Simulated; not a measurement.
# CoS4Mo2, r2SCAN +U: a self-consistent calculation at fixed positions

Program: an electronic-structure code (development build), plane waves with its own PAW datasets. The cell matches entry 2106827 of the Crystallography Open Database, at 0.984 times its volume per atom.

## Input

Lengths are in Å, energies in eV and positions fractional. Keys for the starting density, mixing and convergence are left out.

```yaml
crystal:
  lattice:
    - [6.51096509, 1.62985506, 0.0]
    - [6.51096509, -1.62985506, 0.0]
    - [2.8357787, 0.0, -5.13488398]
  atoms:
    - { symbol: Co, position: [0.0, 0.0, 0.0], spin: 3.0 }
    - { symbol: S, position: [0.3622, 0.3622, 0.2984] }
    - { symbol: S, position: [0.6378, 0.6378, 0.7016] }
    - { symbol: S, position: [0.1045, 0.1045, 0.2321] }
    - { symbol: S, position: [0.8955, 0.8955, 0.7679] }
    - { symbol: Mo, position: [0.2569, 0.2569, 0.7957], spin: 2.0 }
    - { symbol: Mo, position: [0.7431, 0.7431, 0.2043], spin: 2.0 }
kpoints:
  mp_grid: { grid: [6, 6, 4], shift: [0.5, 0.5, 0.5] }
magnetization:
  spin_polarized: true
scf:
  occupations: { method: fermi_dirac, width: 0.1043 }
hamiltonian:
  pseudopotentials: { kind: paw }
  xc: r2scan
  hubbard:
    projectors: all-electron-ortho-atomic
    sites:
      - { species: Co, l: d, u: 4.31, j: 0.95 }
      - { species: Mo, l: d, u: 2.67, j: 0.95 }
basis:
  ecutwfc: 500
```

## Result

- Free energy: -18690.4243 eV per cell, -2670.0606 eV per atom (its zero depends on the PAW datasets)
- Energy extrapolated to zero smearing: -18690.4220 eV per cell
- Valence electrons: 69
- k-points at the start of the run: 72 (the crystal's symmetry wasn't imposed)
- Spin: collinear
- Total spin moment of the cell: about 3.0 μB

Electrons near each atom are the smooth valence density's integral over a sphere (radii in Å: Co 1.39, S 1.32, Mo 1.40). The spheres may overlap, only waves up to 11 Å⁻¹ are summed, and the values aren't ionic charges. The spin moments are the program's own, from other spheres that don't overlap.

| Atom | Electrons | Spin moment, μB |
|---|---|---|
| Co 1 | 16.52 | 2.49 |
| S 2 | 5.63 | 0.02 |
| S 3 | 5.63 | 0.11 |
| S 4 | 5.70 | 0.01 |
| S 5 | 5.70 | 0.05 |
| Mo 6 | 12.93 | 1.29 |
| Mo 7 | 12.93 | -1.15 |

Long-wave Fourier components of the smooth valence density, as its integral over the cell times exp(-iG·r), in electrons:

| h k l | d, Å | Re | Im |
|---|---|---|---|
| 1 1 0 | 5.700 | -6.88 | 0.00 |
| 1 1 1 | 5.295 | 7.34 | 0.00 |
| 0 0 1 | 5.135 | 19.7 | 0.01 |
| 2 2 1 | 3.245 | 16.8 | 0.00 |
| 1 1 -1 | 3.135 | 9.93 | 0.00 |
| 0 1 0 | 3.134 | 12.8 | 0.00 |
| 1 0 0 | 3.134 | 12.8 | 0.00 |
| 1 1 2 | 2.931 | 19.6 | -0.01 |
| 2 2 0 | 2.850 | 17.7 | 0.00 |
| 0 1 1 | 2.849 | 20.9 | 0.00 |
| 1 0 1 | 2.849 | 20.9 | 0.00 |
| 2 2 2 | 2.647 | 8.97 | 0.01 |
| 0 0 2 | 2.567 | -6.21 | 0.01 |
| 2 1 1 | 2.567 | -6.88 | 0.01 |

This state isn't known to be the ground state.
